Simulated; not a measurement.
# Na, r2SCAN: a self-consistent calculation at fixed positions

Program: an electronic-structure code (development build), plane waves with its own PAW datasets. The system is an isolated atom, molecule or cluster in a periodic box.

## Input

Lengths are in Å, energies in eV and positions fractional. Keys for the starting density, mixing and convergence are left out.

```yaml
crystal:
  lattice:
    - [10.106696, 0.0, 0.0]
    - [0.0, 10.121467, 0.0]
    - [0.0, 0.0, 9.399328]
  atoms:
    - { symbol: Na, position: [0.781395, 0.163197, 0.422831] }
kpoints:
  mp_grid: { grid: [1, 1, 1], shift: [0.0, 0.0, 0.0] }
magnetization:
  spin_polarized: false
scf:
  occupations: { method: fermi_dirac }
  lower_state_search: "off"
hamiltonian:
  pseudopotentials: { kind: paw }
  xc: r2scan
basis:
  ecutwfc: 500
```

## Result

- Free energy: -1487.3727 eV per cell, -1487.3727 eV per atom (its zero depends on the PAW datasets)
- Energy extrapolated to zero smearing: -1487.3034 eV per cell
- Valence electrons: 9
- k-points at the start of the run: 1
- Spin: not polarised

Electrons near each atom are the smooth valence density's integral over a sphere (radii in Å: Na 1.40). The spheres may overlap, only waves up to 11 Å⁻¹ are summed, and the values aren't ionic charges.

| Atom | Electrons |
|---|---|
| Na 1 | 8.13 |

Long-wave Fourier components of the smooth valence density, as its integral over the cell times exp(-iG·r), in electrons:

| h k l | d, Å | Re | Im |
|---|---|---|---|
| 0 1 0 | 10.121 | 4.43 | -7.30 |
| 1 0 0 | 10.107 | 1.67 | 8.37 |
| 0 0 1 | 9.399 | -7.48 | -3.94 |
| 1 1 0 | 7.152 | 7.70 | 2.79 |
| 1 -1 0 | 7.152 | -6.03 | 5.54 |
| 0 1 1 | 6.888 | -6.98 | 4.19 |
| 0 1 -1 | 6.888 | -0.49 | 8.12 |
| 1 0 1 | 6.883 | 2.31 | -7.80 |
| 1 0 -1 | 6.883 | -5.13 | -6.31 |
| 1 1 1 | 5.691 | -5.30 | -5.83 |
| 1 1 -1 | 5.691 | -7.81 | 1.07 |
| 1 -1 1 | 5.691 | 7.62 | -2.01 |
| 1 -1 -1 | 5.691 | 2.65 | -7.42 |
| 0 2 0 | 5.061 | -3.56 | -6.84 |

This state isn't known to be the ground state.
